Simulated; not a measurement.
# Cr2Cl4, PBE: a self-consistent calculation at fixed positions

Program: an electronic-structure code (development build), plane waves with its own PAW datasets. The cell is strained, with displaced atoms. It was generated, and needn't be a real material.

## Input

Lengths are in Å, energies in eV and positions fractional. Keys for the starting density, mixing and convergence are left out.

```yaml
crystal:
  lattice:
    - [6.886583, 0.054766, -0.033676]
    - [0.049273, 5.896531, -0.019419]
    - [-0.0177, -0.011344, 3.460265]
  atoms:
    - { symbol: Cr, position: [0.015715, 0.000515, 0.024137] }
    - { symbol: Cr, position: [0.496397, 0.49818, 0.461261] }
    - { symbol: Cl, position: [0.384454, 0.220975, 0.97663] }
    - { symbol: Cl, position: [0.616504, 0.732308, 0.980052] }
    - { symbol: Cl, position: [0.866393, 0.252444, 0.52777] }
    - { symbol: Cl, position: [0.093793, 0.795869, 0.497] }
kpoints:
  mp_grid: { grid: [3, 3, 5], shift: [0.0, 0.0, 0.0] }
magnetization:
  spin_polarized: false
scf:
  occupations: { method: fermi_dirac }
  lower_state_search: "off"
hamiltonian:
  pseudopotentials: { kind: paw }
  xc: pbe
basis:
  ecutwfc: 420
```

## Result

- Free energy: -11074.2883 eV per cell, -1845.7147 eV per atom (its zero depends on the PAW datasets)
- Energy extrapolated to zero smearing: -11074.0310 eV per cell
- Valence electrons: 56
- k-points at the start of the run: 23
- Spin: not polarised

Electrons near each atom are the smooth valence density's integral over a sphere (radii in Å: Cr 1.40, Cl 1.28). The spheres may overlap, only waves up to 11 Å⁻¹ are summed, and the values aren't ionic charges.

| Atom | Electrons |
|---|---|
| Cr 1 | 13.38 |
| Cr 2 | 12.98 |
| Cl 3 | 6.18 |
| Cl 4 | 6.23 |
| Cl 5 | 6.20 |
| Cl 6 | 6.39 |

Long-wave Fourier components of the smooth valence density, as the integral over the cell of the density times exp(-iG·r), in electrons:

| h k l | d, Å | Re | Im |
|---|---|---|---|
| 1 0 0 | 6.886 | -0.01 | -0.32 |
| 0 1 0 | 5.896 | 1.99 | -0.41 |
| 1 1 0 | 4.515 | 23.3 | -2.05 |
| 1 -1 0 | 4.443 | 23.6 | -3.46 |
| 0 0 1 | 3.460 | 0.20 | -2.21 |
| 2 0 0 | 3.443 | 22.2 | -1.27 |
| 1 0 -1 | 3.104 | 8.39 | -1.89 |
| 1 0 1 | 3.079 | 7.11 | -0.90 |
| 2 1 0 | 2.994 | 13.7 | -0.70 |
| 0 1 -1 | 2.993 | 16.7 | -0.59 |
| 0 1 1 | 2.976 | 18.1 | 1.09 |
| 2 -1 0 | 2.952 | -12.9 | -3.73 |
| 0 2 0 | 2.948 | 5.79 | 0.19 |
| 1 1 -1 | 2.762 | -8.90 | 2.01 |

This state isn't known to be the ground state. Spin polarisation was switched off, and a magnetic state may lie much lower.
